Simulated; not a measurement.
# Ni2LiSn, PBEsol: a self-consistent calculation at fixed positions

Program: an electronic-structure code (development build), plane waves with its own PAW datasets. The cell is a known structure type with other elements put in, at an estimated volume, with no exact symmetry. It was generated, and needn't be a real material.

## Input

Lengths are in Å, energies in eV and positions fractional. Keys for the starting density, mixing and convergence are left out.

```yaml
crystal:
  lattice:
    - [-0.034784, 2.907999, 2.92778]
    - [2.984421, -0.031323, 2.924318]
    - [3.009661, 2.929777, -0.056563]
  atoms:
    - { symbol: Ni, position: [0.257836, 0.20127, 0.252832], spin: 1.88, spin_axis: [0.0, 0.0, 1.0] }
    - { symbol: Ni, position: [0.750836, 0.707185, 0.778065], spin: 1.88, spin_axis: [0.94103, 0.0, 0.33833] }
    - { symbol: Li, position: [0.520759, 0.502933, 0.476252] }
    - { symbol: Sn, position: [0.006829, 0.013671, 0.041902] }
kpoints:
  mp_grid: { grid: [5, 5, 5], shift: [0.0, 0.5, 0.5] }
magnetization:
  noncollinear: true
  spin_orbit: false
scf:
  occupations: { method: fermi_dirac }
hamiltonian:
  pseudopotentials: { kind: paw }
  xc: pbesol
basis:
  ecutwfc: 420
```

## Result

The moments were held by a constraint that the input above leaves out: spin_locking {"lock_directions": true}.

- Free energy: -17763.0529 eV per cell, -4440.7632 eV per atom (its zero depends on the PAW datasets)
- Energy extrapolated to zero smearing: -17763.0113 eV per cell
- Valence electrons: 53
- k-points at the start of the run: 63
- Spin: spinor wavefunctions, with every site's spin moment under 0.01 μB

Electrons near each atom are the smooth valence density's integral over a sphere (radii in Å: Ni 1.38, Li 1.40, Sn 1.40). The spheres may overlap, only waves up to 11 Å⁻¹ are summed, and the values aren't ionic charges.

| Atom | Electrons |
|---|---|
| Ni 1 | 17.89 |
| Ni 2 | 17.78 |
| Li 3 | 3.30 |
| Sn 4 | 12.75 |

Long-wave Fourier components of the smooth valence density, as its integral over the cell times exp(-iG·r), in electrons:

| h k l | d, Å | Re | Im |
|---|---|---|---|
| 0 0 1 | 3.466 | 9.10 | -2.92 |
| 1 0 0 | 3.431 | 6.39 | -0.11 |
| 0 1 0 | 3.428 | 7.49 | -0.58 |
| 1 1 1 | 3.379 | 4.06 | -3.79 |
| 0 1 1 | 3.014 | -17.1 | -7.77 |
| 1 1 0 | 2.954 | -16.3 | -8.35 |
| 1 0 1 | 2.934 | -17.2 | 0.95 |
| 1 0 -1 | 2.131 | 28.8 | 2.34 |
| 1 -1 0 | 2.106 | 27.8 | -6.70 |
| 0 1 -1 | 2.101 | 27.1 | 8.89 |
| 1 1 2 | 2.099 | 27.3 | -1.70 |
| 1 2 1 | 2.089 | 25.8 | 6.88 |
| 2 1 1 | 2.063 | 27.6 | 0.46 |
| 0 1 2 | 1.821 | -1.05 | -3.34 |
